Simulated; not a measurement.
# Sn2Ir2, r2SCAN: a self-consistent calculation at fixed positions

Program: an electronic-structure code (development build), plane waves with its own PAW datasets. The cell is strained, with displaced atoms. It was generated, and needn't be a real material.

## Input

Lengths are in Å, energies in eV and positions fractional. Keys for the starting density, mixing and convergence are left out.

```yaml
crystal:
  lattice:
    - [2.04084, 3.439069, 0.011527]
    - [-2.022689, 3.42859, 0.011395]
    - [0.000184, 0.018475, 5.64693]
  atoms:
    - { symbol: Sn, position: [0.335301, 0.341436, 0.234804] }
    - { symbol: Sn, position: [0.635411, 0.66741, 0.736883] }
    - { symbol: Ir, position: [0.972716, 0.980393, 0.022294] }
    - { symbol: Ir, position: [0.982753, 0.95749, 0.494726] }
kpoints:
  mp_grid: { grid: [5, 5, 3], shift: [0.5, 0.0, 0.5] }
magnetization:
  spin_polarized: false
scf:
  occupations: { method: cold, width: 0.0433 }
  lower_state_search: "off"
hamiltonian:
  pseudopotentials: { kind: paw }
  xc: r2scan
basis:
  ecutwfc: 500
```

## Result

- Free energy: -35975.3338 eV per cell, -8993.8335 eV per atom (its zero depends on the PAW datasets)
- Energy extrapolated to zero smearing: -35975.3339 eV per cell
- Valence electrons: 62
- k-points at the start of the run: 38
- Spin: not polarised

Electrons near each atom are the smooth valence density's integral over a sphere (radii in Å: Sn 1.40, Ir 1.40). The spheres may overlap, only waves up to 11 Å⁻¹ are summed, and the values aren't ionic charges.

| Atom | Electrons |
|---|---|
| Sn 1 | 12.52 |
| Sn 2 | 12.36 |
| Ir 3 | 16.18 |
| Ir 4 | 16.16 |

Long-wave Fourier components of the smooth valence density, as the integral over the cell of the density times exp(-iG·r), in electrons:

| h k l | d, Å | Re | Im |
|---|---|---|---|
| 0 0 1 | 5.647 | 0.01 | -2.49 |
| 1 0 0 | 3.505 | 11.9 | 2.20 |
| 0 1 0 | 3.489 | 12.8 | 4.71 |
| 1 1 0 | 3.434 | 14.3 | 7.01 |
| 1 0 1 | 2.983 | -12.8 | -3.46 |
| 1 0 -1 | 2.974 | 12.5 | 2.35 |
| 0 1 1 | 2.973 | -13.3 | -3.98 |
| 0 1 -1 | 2.964 | 13.5 | -1.34 |
| 1 1 1 | 2.942 | 15.2 | -0.17 |
| 1 1 -1 | 2.925 | -15.0 | 1.21 |
| 0 0 2 | 2.823 | 3.24 | -4.78 |
| 1 0 2 | 2.203 | 19.9 | 2.24 |
| 0 1 2 | 2.198 | 18.9 | 2.02 |
| 1 0 -2 | 2.195 | 19.7 | 2.61 |

This state isn't known to be the ground state.
